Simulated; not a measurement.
# CsBr, PBE: a self-consistent calculation at fixed positions

Program: an electronic-structure code (development build), plane waves with its own PAW datasets. The cell is a known structure type with other elements put in, at an estimated volume. It was generated, and needn't be a real material.

## Input

Lengths are in Å, energies in eV and positions fractional. Keys for the starting density, mixing and convergence are left out.

```yaml
crystal:
  lattice:
    - [4.28435, 0.0, 0.0]
    - [0.0, 4.28435, 0.0]
    - [0.0, 0.0, 4.28435]
  atoms:
    - { symbol: Cs, position: [0.0, 0.0, 0.0] }
    - { symbol: Br, position: [0.5, 0.5, 0.5] }
kpoints:
  mp_grid: { grid: [4, 4, 4], shift: [0.0, 0.0, 0.0] }
magnetization:
  spin_polarized: false
scf:
  occupations: { method: fermi_dirac }
  lower_state_search: "off"
hamiltonian:
  pseudopotentials: { kind: paw }
  xc: pbe
basis:
  ecutwfc: 420
```

## Result

- Free energy: -8457.4632 eV per cell, -4228.7316 eV per atom (its zero depends on the PAW datasets)
- Energy extrapolated to zero smearing: -8457.4632 eV per cell
- Valence electrons: 16
- k-points at the start of the run: 10
- Spin: not polarised

Electrons near each atom are the smooth valence density's integral over a sphere (radii in Å: Cs 1.40, Br 1.40). The spheres may overlap, only waves up to 11 Å⁻¹ are summed, and the values aren't ionic charges.

| Atom | Electrons |
|---|---|
| Cs 1 | 6.69 |
| Br 2 | 6.09 |

Long-wave Fourier components of the smooth valence density, as its integral over the cell times exp(-iG·r), in electrons:

| h k l | d, Å | Re | Im |
|---|---|---|---|
| 0 0 1 | 4.284 | 0.33 | 0.00 |
| 0 1 0 | 4.284 | 0.33 | 0.00 |
| 1 0 0 | 4.284 | 0.33 | 0.00 |
| 0 1 1 | 3.030 | 6.00 | 0.00 |
| 0 1 -1 | 3.030 | 6.00 | 0.00 |
| 1 0 1 | 3.030 | 6.00 | 0.00 |
| 1 0 -1 | 3.030 | 6.00 | 0.00 |
| 1 1 0 | 3.030 | 6.00 | 0.00 |
| 1 -1 0 | 3.030 | 6.00 | 0.00 |
| 1 1 1 | 2.474 | 0.06 | 0.00 |
| 1 1 -1 | 2.474 | 0.06 | 0.00 |
| 1 -1 1 | 2.474 | 0.06 | 0.00 |
| 1 -1 -1 | 2.474 | 0.06 | 0.00 |
| 0 0 2 | 2.142 | 1.99 | 0.00 |

This state isn't known to be the ground state.
